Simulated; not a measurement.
# YbAg2B2, r2SCAN with spin-orbit coupling: a self-consistent calculation at fixed positions

Program: an electronic-structure code (development build), plane waves with its own PAW datasets. The cell is a known structure type with other elements put in, at an estimated volume. It was generated, and needn't be a real material.

## Input

Lengths are in Å, energies in eV and positions fractional. Keys for the starting density, mixing and convergence are left out.

```yaml
crystal:
  lattice:
    - [0.0, 3.812126, 0.0]
    - [3.812126, 0.0, 0.0]
    - [1.906063, 1.906063, -5.013775]
  atoms:
    - { symbol: Yb, position: [0.0, 0.0, 0.0] }
    - { symbol: Ag, position: [0.75, 0.25, 0.5] }
    - { symbol: Ag, position: [0.25, 0.75, 0.5] }
    - { symbol: B, position: [0.375, 0.375, 0.25] }
    - { symbol: B, position: [0.625, 0.625, 0.75] }
kpoints:
  mp_grid: { grid: [5, 5, 4], shift: [0.5, 0.5, 0.0] }
magnetization:
  noncollinear: true
  spin_orbit: true
scf:
  occupations: { method: fermi_dirac }
hamiltonian:
  pseudopotentials: { kind: paw_fr }
  xc: r2scan
basis:
  ecutwfc: 500
```

## Result

- Free energy: -29285.5272 eV per cell, -5857.1054 eV per atom (its zero depends on the PAW datasets)
- Energy extrapolated to zero smearing: -29285.4279 eV per cell
- Valence electrons: 68
- k-points at the start of the run: 33
- Spin: spinor wavefunctions, with every site's spin moment under 0.01 μB

Electrons near each atom are the smooth valence density's integral over a sphere (radii in Å: Yb 1.40, Ag 1.40, B 1.15). The spheres may overlap, only waves up to 11 Å⁻¹ are summed, and the values aren't ionic charges.

| Atom | Electrons |
|---|---|
| Yb 1 | 21.96 |
| Ag 2 | 18.57 |
| Ag 3 | 18.57 |
| B 4 | 2.60 |
| B 5 | 2.60 |

Long-wave Fourier components of the smooth valence density, as its integral over the cell times exp(-iG·r), in electrons:

| h k l | d, Å | Re | Im |
|---|---|---|---|
| 0 0 1 | 5.014 | -11.9 | 0.00 |
| 0 1 0 | 3.563 | 15.5 | 0.00 |
| 0 1 1 | 3.563 | 15.5 | 0.00 |
| 1 0 0 | 3.563 | 15.5 | 0.00 |
| 1 0 1 | 3.563 | 15.5 | 0.00 |
| 1 1 1 | 2.696 | -5.70 | 0.00 |
| 1 -1 0 | 2.696 | -5.70 | 0.00 |
| 0 1 2 | 2.513 | 15.9 | 0.00 |
| 0 1 -1 | 2.513 | 15.9 | 0.00 |
| 1 0 2 | 2.513 | 15.9 | 0.00 |
| 1 0 -1 | 2.513 | 15.9 | 0.00 |
| 0 0 2 | 2.507 | 34.2 | 0.00 |
| 1 1 0 | 2.374 | 34.4 | 0.00 |
| 1 1 2 | 2.374 | 34.4 | 0.00 |

This state isn't known to be the ground state.
